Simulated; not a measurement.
# ZrSnRh, HSE06: a self-consistent calculation at fixed positions

Program: an electronic-structure code (development build), plane waves with its own PAW datasets. The cell is a crystal's, with a point defect. It was generated, and needn't be a real material.

## Input

Lengths are in Å, energies in eV and positions fractional. Keys for the starting density, mixing and convergence are left out.

```yaml
crystal:
  lattice:
    - [0.00746, 3.265159, 3.235241]
    - [3.109438, 0.1478, 3.0949]
    - [3.2747, 3.290081, -0.017462]
  atoms:
    - { symbol: Zr, position: [0.01368, 0.01439, 0.976618] }
    - { symbol: Sn, position: [0.333701, 0.234763, 0.223599] }
    - { symbol: Rh, position: [0.51196, 0.502559, 0.471467], spin: 1.0 }
kpoints:
  mp_grid: { grid: [3, 3, 3], shift: [0, 0, 0] }
magnetization:
  spin_polarized: true
scf:
  occupations: { method: fermi_dirac }
hamiltonian:
  pseudopotentials: { kind: paw }
  xc: hse06
basis:
  ecutwfc: 420
```

## Result

The hybrid ran on the mesh above. Its free energy and density were then corrected to a 5×5×5 mesh, by adding the change that a PBE run showed between the two meshes.

- Free energy: -16619.1370 eV per cell, -5539.7123 eV per atom (its zero depends on the PAW datasets)
- Valence electrons: 43
- k-points at the start of the run: 14
- Spin: collinear, with every site's spin moment under 0.01 μB

Electrons near each atom are the smooth valence density's integral over a sphere (radii in Å: Zr 1.40, Sn 1.40, Rh 1.40). The spheres may overlap, only waves up to 11 Å⁻¹ are summed, and the values aren't ionic charges.

| Atom | Electrons |
|---|---|
| Zr 1 | 9.95 |
| Sn 2 | 12.76 |
| Rh 3 | 16.27 |

Long-wave Fourier components of the smooth valence density, as its integral over the cell times exp(-iG·r), in electrons:

| h k l | d, Å | Re | Im |
|---|---|---|---|
| 0 0 1 | 3.759 | -3.59 | -10.7 |
| 1 1 1 | 3.731 | -2.73 | 7.95 |
| 1 0 0 | 3.721 | -10.1 | -7.96 |
| 0 1 0 | 3.507 | -4.40 | -9.55 |
| 1 0 1 | 3.198 | 9.37 | 4.63 |
| 0 1 1 | 3.182 | 8.98 | -0.05 |
| 1 1 0 | 3.169 | 9.44 | 1.51 |
| 1 1 2 | 2.321 | 18.3 | 2.05 |
| 1 0 -1 | 2.305 | 16.5 | -6.93 |
| 2 1 1 | 2.298 | 16.4 | -4.75 |
| 0 1 -1 | 2.207 | 17.1 | -2.84 |
| 1 -1 0 | 2.196 | 16.0 | -3.81 |
| 1 2 1 | 2.190 | 17.1 | -0.92 |
| 0 1 2 | 1.970 | -5.16 | 3.05 |

This state isn't known to be the ground state.
